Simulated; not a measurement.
# LuLiSnN, a composed functional: a self-consistent calculation at fixed positions

Program: an electronic-structure code (development build), plane waves with its own PAW datasets. The cell is a known structure type with other elements put in, then strained and with its atoms displaced. It was generated, and needn't be a real material.

## Input

Lengths are in Å, energies in eV and positions fractional. Keys for the starting density, mixing and convergence are left out.

```yaml
crystal:
  lattice:
    - [-0.028076, 3.225442, 3.240855]
    - [3.235259, -0.022765, 3.235543]
    - [3.232567, 3.217439, -0.020074]
  atoms:
    - { symbol: Lu, position: [0.489172, 0.490844, 0.504143] }
    - { symbol: Li, position: [0.714758, 0.754224, 0.756602] }
    - { symbol: Sn, position: [0.983812, 0.990111, 0.040287] }
    - { symbol: "N", position: [0.253964, 0.284989, 0.219996] }
kpoints:
  mp_grid: { grid: [5, 5, 5], shift: [0.0, 0.5, 0.0] }
magnetization:
  spin_polarized: false
scf:
  occupations: { method: cold, width: 0.0802 }
  lower_state_search: "off"
hamiltonian:
  pseudopotentials: { kind: paw }
  xc:
    exchange: { pbe: { weight: 1.0, kappa: 0.733, mu: 0.1757 } }
    correlation: pbe
basis:
  ecutwfc: 420
```

## Result

- Free energy: -21239.3785 eV per cell, -5309.8446 eV per atom (its zero depends on the PAW datasets)
- Energy extrapolated to zero smearing: -21239.3782 eV per cell
- Valence electrons: 47
- k-points at the start of the run: 63
- Spin: not polarised

Electrons near each atom are the smooth valence density's integral over a sphere (radii in Å: Lu 1.40, Li 1.40, Sn 1.40, N 1.02). The spheres may overlap, only waves up to 11 Å⁻¹ are summed, and the values aren't ionic charges.

| Atom | Electrons |
|---|---|
| Lu 1 | 22.80 |
| Li 2 | 3.03 |
| Sn 3 | 12.29 |
| N 4 | 4.41 |

Long-wave Fourier components of the smooth valence density, as its integral over the cell times exp(-iG·r), in electrons:

| h k l | d, Å | Re | Im |
|---|---|---|---|
| 1 0 0 | 3.760 | -10.1 | -2.21 |
| 0 1 0 | 3.752 | -10.3 | -2.26 |
| 0 0 1 | 3.748 | -9.04 | -3.67 |
| 1 1 1 | 3.717 | -8.91 | -0.94 |
| 1 1 0 | 3.248 | 20.9 | 4.19 |
| 0 1 1 | 3.248 | 20.9 | -0.83 |
| 1 0 1 | 3.233 | 21.0 | -1.50 |
| 1 0 -1 | 2.306 | 23.9 | 3.36 |
| 1 -1 0 | 2.302 | 24.5 | 1.28 |
| 0 1 -1 | 2.297 | 23.9 | 2.12 |
| 1 2 1 | 2.288 | 24.2 | 1.55 |
| 2 1 1 | 2.286 | 24.1 | 2.81 |
| 1 1 2 | 2.280 | 23.8 | -0.51 |
| 1 -1 -1 | 1.966 | -7.11 | 1.48 |

This state isn't known to be the ground state.
